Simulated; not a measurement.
# Ni2Te4Ti2Si2Tb2, PBE: a self-consistent calculation at fixed positions

Program: an electronic-structure code (development build), plane waves with its own PAW datasets. The cell is a stack of two films. It was generated, and needn't be a real material.

## Input

Lengths are in Å, energies in eV and positions fractional. Keys for the starting density, mixing and convergence are left out.

```yaml
crystal:
  lattice:
    - [4.061248, 0.019393, 0.011789]
    - [0.022924, 4.707887, 0.01628]
    - [0.044607, 0.052109, 15.378004]
  atoms:
    - { symbol: Ni, position: [0.656687, 0.078821, 0.042635] }
    - { symbol: Ni, position: [0.175809, 0.082687, 0.280448] }
    - { symbol: Te, position: [0.169885, 0.316868, 0.132657] }
    - { symbol: Te, position: [0.684778, 0.33913, 0.367646] }
    - { symbol: Te, position: [0.633919, 0.831474, 0.197314] }
    - { symbol: Te, position: [0.128446, 0.805775, 0.457046] }
    - { symbol: Ti, position: [0.984678, 0.621882, 0.592989] }
    - { symbol: Ti, position: [0.466902, 0.136282, 0.590139] }
    - { symbol: Si, position: [0.481492, 0.620117, 0.684645] }
    - { symbol: Si, position: [0.958109, 0.135823, 0.920452] }
    - { symbol: Tb, position: [0.507168, 0.630419, 0.866672] }
    - { symbol: Tb, position: [0.984344, 0.121254, 0.742783] }
kpoints:
  mp_grid: { grid: [5, 4, 2], shift: [0.0, 0.0, 0.5] }
magnetization:
  spin_polarized: false
scf:
  occupations: { method: fermi_dirac }
  lower_state_search: "off"
hamiltonian:
  pseudopotentials: { kind: paw }
  xc: pbe
basis:
  ecutwfc: 420
```

## Result

- Free energy: -65748.1084 eV per cell, -5479.0090 eV per atom (its zero depends on the PAW datasets)
- Energy extrapolated to zero smearing: -65747.1850 eV per cell
- Valence electrons: 170
- k-points at the start of the run: 20
- Spin: not polarised

Electrons near each atom are the smooth valence density's integral over a sphere (radii in Å: Ni 1.38, Te 1.40, Ti 1.40, Si 1.40, Tb 1.40). The spheres may overlap, only waves up to 11 Å⁻¹ are summed, and the values aren't ionic charges.

| Atom | Electrons |
|---|---|
| Ni 1 | 17.50 |
| Ni 2 | 17.55 |
| Te 3 | 14.05 |
| Te 4 | 14.00 |
| Te 5 | 14.06 |
| Te 6 | 14.24 |
| Ti 7 | 11.17 |
| Ti 8 | 10.67 |
| Si 9 | 3.52 |
| Si 10 | 3.23 |
| Tb 11 | 16.81 |
| Tb 12 | 16.93 |

Long-wave Fourier components of the smooth valence density, as its integral over the cell times exp(-iG·r), in electrons:

| h k l | d, Å | Re | Im |
|---|---|---|---|
| 0 0 1 | 15.377 | -2.51 | -13.8 |
| 0 0 2 | 7.689 | -13.5 | -7.82 |
| 0 0 3 | 5.126 | -4.38 | -1.05 |
| 0 1 0 | 4.708 | 26.3 | -14.9 |
| 0 1 1 | 4.510 | -5.69 | -21.3 |
| 0 1 -1 | 4.493 | 15.6 | 5.44 |
| 1 0 0 | 4.061 | -0.07 | 1.18 |
| 0 1 2 | 4.027 | -18.2 | -1.82 |
| 0 1 -2 | 4.003 | 1.95 | 22.8 |
| 1 0 1 | 3.932 | -25.3 | 16.3 |
| 1 0 -1 | 3.921 | -15.1 | 10.7 |
| 0 0 4 | 3.844 | -8.47 | -12.3 |
| 1 0 2 | 3.599 | -11.9 | 1.74 |
| 1 0 -2 | 3.582 | -9.96 | 14.9 |

This state isn't known to be the ground state.
